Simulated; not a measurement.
# GdB2Ru3, a composed functional: a self-consistent calculation at fixed positions

Program: an electronic-structure code (development build), plane waves with its own PAW datasets. The cell is disordered. It was generated, and needn't be a real material.

## Input

Lengths are in Å, energies in eV and positions fractional. Keys for the starting density, mixing and convergence are left out.

```yaml
crystal:
  lattice:
    - [4.478133, 0.842237, -0.300825]
    - [-0.225819, 4.391296, 0.838657]
    - [-0.10898, -0.218466, 4.464754]
  atoms:
    - { symbol: Gd, position: [0.132915, 0.347315, 0.926657] }
    - { symbol: B, position: [0.347592, 0.905994, 0.2884] }
    - { symbol: B, position: [0.618101, 0.386988, 0.675992] }
    - { symbol: Ru, position: [0.438558, 0.832724, 0.76735] }
    - { symbol: Ru, position: [0.742575, 0.616553, 0.261607] }
    - { symbol: Ru, position: [0.895671, 0.065147, 0.459998] }
kpoints:
  mp_grid: { grid: [4, 4, 4], shift: [0.5, 0.0, 0.5] }
magnetization:
  spin_polarized: false
scf:
  occupations: { method: fermi_dirac }
  lower_state_search: "off"
hamiltonian:
  pseudopotentials: { kind: paw }
  xc: { exchange: rpbe, correlation: lyp }
basis:
  ecutwfc: 420
```

## Result

- Free energy: -27289.5197 eV per cell, -4548.2533 eV per atom (its zero depends on the PAW datasets)
- Energy extrapolated to zero smearing: -27289.2617 eV per cell
- Valence electrons: 72
- k-points at the start of the run: 32
- Spin: not polarised

Electrons near each atom are the smooth valence density's integral over a sphere (radii in Å: Gd 1.40, B 1.15, Ru 1.40). The spheres may overlap, only waves up to 11 Å⁻¹ are summed, and the values aren't ionic charges.

| Atom | Electrons |
|---|---|
| Gd 1 | 16.22 |
| B 2 | 2.88 |
| B 3 | 2.86 |
| Ru 4 | 15.42 |
| Ru 5 | 15.53 |
| Ru 6 | 15.37 |

Long-wave Fourier components of the smooth valence density, as its integral over the cell times exp(-iG·r), in electrons:

| h k l | d, Å | Re | Im |
|---|---|---|---|
| 1 0 0 | 4.503 | 4.20 | 5.02 |
| 0 0 1 | 4.396 | -0.88 | 2.80 |
| 0 1 0 | 4.391 | 0.73 | 2.84 |
| 1 1 0 | 3.380 | -7.63 | -19.5 |
| 0 1 1 | 3.378 | -11.1 | 1.67 |
| 1 0 -1 | 3.348 | -19.2 | -7.19 |
| 1 0 1 | 2.976 | 14.8 | -21.2 |
| 1 -1 0 | 2.951 | 5.06 | 15.8 |
| 0 1 -1 | 2.892 | -14.7 | -8.13 |
| 1 1 1 | 2.720 | -15.3 | -4.13 |
| 1 -1 -1 | 2.685 | 9.93 | 14.4 |
| 1 1 -1 | 2.641 | -18.2 | -2.29 |
| 1 -1 1 | 2.268 | -13.3 | -7.62 |
| 2 0 0 | 2.251 | -1.15 | 3.14 |

This state isn't known to be the ground state.
